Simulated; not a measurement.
# N2C3H6, r2SCAN: a self-consistent calculation at fixed positions

Program: an electronic-structure code (development build), plane waves with its own PAW datasets. The cell is a crystal's, with a point defect. It was generated, and needn't be a real material.

## Input

Lengths are in Å, energies in eV and positions fractional. Keys for the starting density, mixing and convergence are left out.

```yaml
crystal:
  lattice:
    - [3.134976, 2.716372, -0.007381]
    - [3.125627, -2.705421, 0.038197]
    - [-0.039283, 0.068056, -7.591548]
  atoms:
    - { symbol: "N", position: [0.428245, 0.556261, 0.092311] }
    - { symbol: "N", position: [0.564604, 0.437728, 0.599774] }
    - { symbol: C, position: [0.082803, 0.903458, 0.880085] }
    - { symbol: C, position: [0.915929, 0.084989, 0.376767] }
    - { symbol: C, position: [0.270328, 0.734046, 0.003056] }
    - { symbol: H, position: [0.88438, 0.105903, 0.915822] }
    - { symbol: H, position: [0.104526, 0.895988, 0.418231] }
    - { symbol: H, position: [0.232457, 0.066847, 0.800633] }
    - { symbol: H, position: [0.767431, 0.93679, 0.29827] }
    - { symbol: H, position: [0.932814, 0.766287, 0.796494] }
    - { symbol: H, position: [0.060895, 0.228562, 0.298585] }
kpoints:
  mp_grid: { grid: [5, 5, 3], shift: [0.5, 0.5, 0.5] }
magnetization:
  spin_polarized: false
scf:
  occupations: { method: fermi_dirac, width: 0.014 }
  lower_state_search: "off"
hamiltonian:
  pseudopotentials: { kind: paw }
  xc: r2scan
total_charge: -2
basis:
  ecutwfc: 500
```

## Result

- Free energy: -1610.7667 eV per cell, -146.4333 eV per atom (its zero depends on the PAW datasets)
- Energy extrapolated to zero smearing: -1610.7667 eV per cell
- Valence electrons: 30
- k-points at the start of the run: 38
- Spin: not polarised

Electrons near each atom are the smooth valence density's integral over a sphere (radii in Å: N 1.02, C 1.06, H 0.66). The spheres may overlap, only waves up to 11 Å⁻¹ are summed, and the values aren't ionic charges.

| Atom | Electrons |
|---|---|
| N 1 | 5.39 |
| N 2 | 4.33 |
| C 3 | 4.86 |
| C 4 | 4.30 |
| C 5 | 5.19 |
| H 6 | 0.84 |
| H 7 | 0.91 |
| H 8 | 0.78 |
| H 9 | 0.88 |
| H 10 | 0.84 |
| H 11 | 0.90 |

Long-wave Fourier components of the smooth valence density, as its integral over the cell times exp(-iG·r), in electrons:

| h k l | d, Å | Re | Im |
|---|---|---|---|
| 0 0 1 | 7.590 | 3.32 | 0.11 |
| 1 0 0 | 4.106 | 0.06 | -2.73 |
| 0 1 0 | 4.091 | -0.16 | 2.67 |
| 0 0 2 | 3.795 | 4.13 | 1.12 |
| 0 1 -1 | 3.631 | 0.34 | 6.98 |
| 1 0 1 | 3.621 | 0.04 | -7.09 |
| 1 0 -1 | 3.601 | -0.72 | -6.47 |
| 0 1 1 | 3.572 | -1.20 | 6.24 |
| 1 1 0 | 3.130 | 15.0 | 0.47 |
| 1 1 -1 | 2.904 | 2.41 | 0.58 |
| 1 1 1 | 2.884 | 2.46 | 0.29 |
| 0 1 -2 | 2.810 | -2.55 | -8.50 |
| 1 0 2 | 2.796 | -2.93 | 8.30 |
| 1 0 -2 | 2.778 | -2.56 | -13.2 |

This state isn't known to be the ground state.
